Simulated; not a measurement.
# Co2Ni4S8, a composed functional: a self-consistent calculation at fixed positions

Program: an electronic-structure code (development build), plane waves with its own PAW datasets. The cell is a known structure type with other elements put in, then strained and with its atoms displaced. It was generated, and needn't be a real material.

## Input

Lengths are in Å, energies in eV and positions fractional. Keys for the starting density, mixing and convergence are left out.

```yaml
crystal:
  lattice:
    - [-0.082216, 4.939335, 4.920898]
    - [5.069967, 0.021631, 4.81705]
    - [4.951254, 4.716775, 0.140345]
  atoms:
    - { symbol: Co, position: [0.131942, 0.133882, 0.106186] }
    - { symbol: Co, position: [0.880832, 0.868197, 0.816046] }
    - { symbol: Ni, position: [0.457452, 0.474532, 0.544723] }
    - { symbol: Ni, position: [0.968375, 0.493306, 0.556862] }
    - { symbol: Ni, position: [0.518416, 0.504283, 0.997375] }
    - { symbol: Ni, position: [0.537346, 0.928522, 0.489094] }
    - { symbol: S, position: [0.215526, 0.271506, 0.274736] }
    - { symbol: S, position: [0.263669, 0.745622, 0.749904] }
    - { symbol: S, position: [0.293113, 0.202354, 0.745226] }
    - { symbol: S, position: [0.763265, 0.328348, 0.681213] }
    - { symbol: S, position: [0.692804, 0.245476, 0.275728] }
    - { symbol: S, position: [0.699122, 0.74613, 0.75563] }
    - { symbol: S, position: [0.256001, 0.713156, 0.260426] }
    - { symbol: S, position: [0.731015, 0.728113, 0.300089] }
kpoints:
  mp_grid: { grid: [3, 3, 4], shift: [0.0, 0.0, 0.0] }
magnetization:
  spin_polarized: false
scf:
  occupations: { method: fermi_dirac }
  lower_state_search: "off"
hamiltonian:
  pseudopotentials: { kind: paw }
  xc: { exchange: r2scan, correlation: pbe }
total_charge: 1
basis:
  ecutwfc: 500
```

## Result

- Free energy: -40896.2552 eV per cell, -2921.1611 eV per atom (its zero depends on the PAW datasets)
- Energy extrapolated to zero smearing: -40896.0843 eV per cell
- Valence electrons: 153
- k-points at the start of the run: 19
- Spin: not polarised

Electrons near each atom are the smooth valence density's integral over a sphere (radii in Å: Co 1.39, Ni 1.38, S 1.32). The spheres may overlap, only waves up to 11 Å⁻¹ are summed, and the values aren't ionic charges.

| Atom | Electrons |
|---|---|
| Co 1 | 16.71 |
| Co 2 | 16.44 |
| Ni 3 | 17.77 |
| Ni 4 | 18.19 |
| Ni 5 | 17.96 |
| Ni 6 | 18.32 |
| S 7 | 5.18 |
| S 8 | 5.34 |
| S 9 | 5.55 |
| S 10 | 5.77 |
| S 11 | 5.29 |
| S 12 | 5.82 |
| S 13 | 5.27 |
| S 14 | 5.47 |

Long-wave Fourier components of the smooth valence density, as its integral over the cell times exp(-iG·r), in electrons:

| h k l | d, Å | Re | Im |
|---|---|---|---|
| 1 0 0 | 5.800 | -14.5 | 3.39 |
| 1 1 1 | 5.675 | 12.2 | -6.43 |
| 0 1 0 | 5.628 | -16.8 | 4.76 |
| 0 0 1 | 5.453 | -17.8 | 13.8 |
| 0 1 1 | 5.048 | -4.06 | -13.1 |
| 1 0 1 | 4.810 | -3.55 | -3.40 |
| 1 1 0 | 4.794 | -3.02 | -5.91 |
| 1 -1 0 | 3.556 | 30.0 | 5.37 |
| 1 2 1 | 3.492 | -30.5 | 9.88 |
| 2 1 1 | 3.485 | -27.7 | 10.3 |
| 1 0 -1 | 3.461 | 25.0 | -11.0 |
| 1 1 2 | 3.413 | -20.9 | -14.6 |
| 0 1 -1 | 3.312 | 25.5 | 0.67 |
| 1 -1 -1 | 3.059 | 35.2 | -12.9 |

This state isn't known to be the ground state.
